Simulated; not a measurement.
# CrP, PBE +U: a self-consistent calculation at fixed positions

Program: an electronic-structure code (development build), plane waves with its own PAW datasets. The cell is a known structure type with other elements put in, at an estimated volume. It was generated, and needn't be a real material.

## Input

Lengths are in Å, energies in eV and positions fractional. Keys for the starting density, mixing and convergence are left out.

```yaml
crystal:
  lattice:
    - [0.0, 2.78179759, 2.78179759]
    - [2.78179759, 0.0, 2.78179759]
    - [2.78179759, 2.78179759, 0.0]
  atoms:
    - { symbol: Cr, position: [0.0, 0.0, 0.0], spin: 3.0 }
    - { symbol: P, position: [0.25, 0.25, 0.25] }
kpoints:
  mp_grid: { grid: [6, 6, 6], shift: [0.0, 0.0, 0.0] }
magnetization:
  spin_polarized: true
scf:
  occupations: { method: fermi_dirac, width: 0.0392 }
hamiltonian:
  pseudopotentials: { kind: paw }
  xc: pbe
  hubbard:
    sites: [{ species: Cr, l: d, u_eff: 5.68 }]
    projectors: all-electron-ortho-atomic
basis:
  ecutwfc: 420
```

## Result

- Free energy: -4130.2814 eV per cell, -2065.1407 eV per atom (its zero depends on the PAW datasets)
- Energy extrapolated to zero smearing: -4130.2791 eV per cell
- Valence electrons: 19
- k-points at the start of the run: 16
- Spin: collinear
- Total spin moment of the cell: about 3.0 μB

Electrons near each atom are the smooth valence density's integral over a sphere (radii in Å: Cr 1.40, P 1.39). The spheres may overlap, only waves up to 11 Å⁻¹ are summed, and the values aren't ionic charges. The spin moments are the program's own, from other spheres that don't overlap.

| Atom | Electrons | Spin moment, μB |
|---|---|---|
| Cr 1 | 13.24 | 3.46 |
| P 2 | 4.59 | -0.63 |

Eigenvalues of the Hubbard occupation matrices (spin up; spin down):

- Cr 1 3d: 0.86 0.86 0.86 0.95 0.95; 0.04 0.04 0.09 0.09 0.09

Long-wave Fourier components of the smooth valence density, as the integral over the cell of the density times exp(-iG·r), in electrons:

| h k l | d, Å | Re | Im |
|---|---|---|---|
| 0 0 1 | 3.212 | 9.76 | -2.07 |
| 0 1 0 | 3.212 | 9.76 | -2.07 |
| 1 0 0 | 3.212 | 9.76 | -2.07 |
| 1 1 1 | 3.212 | 9.76 | 2.07 |
| 0 1 1 | 2.782 | 7.45 | 0.00 |
| 1 0 1 | 2.782 | 7.45 | 0.00 |
| 1 1 0 | 2.782 | 7.45 | 0.00 |
| 0 1 -1 | 1.967 | 6.86 | 0.00 |
| 1 0 -1 | 1.967 | 6.86 | 0.00 |
| 1 1 2 | 1.967 | 6.86 | 0.00 |
| 1 -1 0 | 1.967 | 6.86 | 0.00 |
| 1 2 1 | 1.967 | 6.86 | 0.00 |
| 2 1 1 | 1.967 | 6.86 | 0.00 |
| 0 1 2 | 1.677 | 5.37 | -0.10 |

This state isn't known to be the ground state.
